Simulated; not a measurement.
# CP, r2SCAN: a self-consistent calculation at fixed positions

Program: an electronic-structure code (development build), plane waves with its own PAW datasets. The system is an isolated atom, molecule or cluster in a periodic box.

## Input

Lengths are in Å, energies in eV and positions fractional. Keys for the starting density, mixing and convergence are left out.

```yaml
crystal:
  lattice:
    - [9.194145, 0.0, 0.0]
    - [0.0, 9.194145, 0.0]
    - [0.0, 0.0, 9.194145]
  atoms:
    - { symbol: C, position: [0.5, 0.5, 0.41553942], spin: 0.5 }
    - { symbol: P, position: [0.5, 0.5, 0.58446058], spin: 0.5 }
kpoints:
  mp_grid: { grid: [1, 1, 1], shift: [0.0, 0.0, 0.0] }
magnetization:
  spin_polarized: true
scf:
  occupations: { method: gaussian, width: 0.024 }
hamiltonian:
  pseudopotentials: { kind: paw }
  xc: r2scan
basis:
  ecutwfc: 500
```

## Result

- Free energy: -1005.2873 eV per cell, -502.6436 eV per atom (its zero depends on the PAW datasets)
- Energy extrapolated to zero smearing: -1005.2873 eV per cell
- Valence electrons: 9
- k-points at the start of the run: 1
- Spin: collinear
- Total spin moment of the cell: about 1.0 μB

Electrons near each atom are the smooth valence density's integral over a sphere (radii in Å: C 1.06, P 1.39). The spheres may overlap, only waves up to 11 Å⁻¹ are summed, and the values aren't ionic charges. The spin moments are the program's own, from other spheres that don't overlap.

| Atom | Electrons | Spin moment, μB |
|---|---|---|
| C 1 | 3.60 | 0.51 |
| P 2 | 4.85 | 0.00 |

Long-wave Fourier components of the smooth valence density, as its integral over the cell times exp(-iG·r), in electrons:

| h k l | d, Å | Re | Im |
|---|---|---|---|
| 0 0 1 | 9.194 | -7.16 | 0.26 |
| 0 1 0 | 9.194 | -8.18 | 0.00 |
| 1 0 0 | 9.194 | -8.18 | 0.00 |
| 0 1 1 | 6.501 | 6.52 | -0.16 |
| 0 1 -1 | 6.501 | 6.52 | 0.16 |
| 1 0 1 | 6.501 | 6.52 | -0.16 |
| 1 0 -1 | 6.501 | 6.52 | 0.16 |
| 1 1 0 | 6.501 | 7.45 | 0.00 |
| 1 -1 0 | 6.501 | 7.45 | 0.00 |
| 1 1 1 | 5.308 | -5.94 | 0.08 |
| 1 1 -1 | 5.308 | -5.94 | -0.08 |
| 1 -1 1 | 5.308 | -5.94 | 0.08 |
| 1 -1 -1 | 5.308 | -5.94 | -0.08 |
| 0 0 2 | 4.597 | 3.32 | 0.05 |

This state isn't known to be the ground state.
